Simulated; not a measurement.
# Rh3SmB2, a composed functional: a self-consistent calculation at fixed positions

Program: an electronic-structure code (development build), plane waves with its own PAW datasets. The cell is a crystal's, with a point defect. It was generated, and needn't be a real material.

## Input

Lengths are in Å, energies in eV and positions fractional. Keys for the starting density, mixing and convergence are left out.

```yaml
crystal:
  lattice:
    - [2.713575, 4.77631, -0.028646]
    - [-2.571078, 4.69404, -0.003625]
    - [-0.01409, -0.010492, 3.030157]
  atoms:
    - { symbol: Rh, position: [0.491577, 0.500486, 0.460505] }
    - { symbol: Rh, position: [0.515791, 0.980164, 0.4895] }
    - { symbol: Rh, position: [0.011107, 0.529631, 0.523796] }
    - { symbol: Sm, position: [0.994293, 0.985371, 0.054216] }
    - { symbol: B, position: [0.358808, 0.288648, 0.013519] }
    - { symbol: B, position: [0.686171, 0.635796, 0.98273] }
kpoints:
  mp_grid: { grid: [4, 4, 6], shift: [0.5, 0.5, 0.5] }
magnetization:
  spin_polarized: false
scf:
  occupations: { method: gaussian, width: 0.1057 }
  lower_state_search: "off"
hamiltonian:
  pseudopotentials: { kind: paw }
  xc: { exchange: { b88: 0.85, rpbe: 0.15 }, correlation: vwn5 }
basis:
  ecutwfc: 420
```

## Result

- Free energy: -28068.3165 eV per cell, -4678.0528 eV per atom (its zero depends on the PAW datasets)
- Energy extrapolated to zero smearing: -28068.2835 eV per cell
- Valence electrons: 73
- k-points at the start of the run: 48
- Spin: not polarised

Electrons near each atom are the smooth valence density's integral over a sphere (radii in Å: Rh 1.40, Sm 1.40, B 1.15). The spheres may overlap, only waves up to 11 Å⁻¹ are summed, and the values aren't ionic charges.

| Atom | Electrons |
|---|---|
| Rh 1 | 16.77 |
| Rh 2 | 16.94 |
| Rh 3 | 16.81 |
| Sm 4 | 13.98 |
| B 5 | 3.22 |
| B 6 | 3.15 |

Long-wave Fourier components of the smooth valence density, as its integral over the cell times exp(-iG·r), in electrons:

| h k l | d, Å | Re | Im |
|---|---|---|---|
| 1 1 0 | 4.733 | -3.81 | 5.23 |
| 1 0 0 | 4.674 | -4.06 | 0.43 |
| 0 1 0 | 4.554 | -3.73 | 4.94 |
| 0 0 1 | 3.030 | -20.9 | -4.71 |
| 2 1 0 | 2.746 | 0.70 | 2.65 |
| 1 2 0 | 2.673 | -0.96 | -3.54 |
| 1 -1 0 | 2.641 | 0.23 | 0.23 |
| 1 1 -1 | 2.560 | 14.6 | 3.69 |
| 1 0 -1 | 2.556 | 14.9 | -1.27 |
| 1 1 1 | 2.544 | 15.0 | -7.18 |
| 1 0 1 | 2.529 | 14.6 | 2.43 |
| 0 1 1 | 2.528 | 14.4 | -4.60 |
| 0 1 -1 | 2.517 | 14.6 | -0.30 |
| 2 2 0 | 2.367 | 29.8 | -1.34 |

This state isn't known to be the ground state.
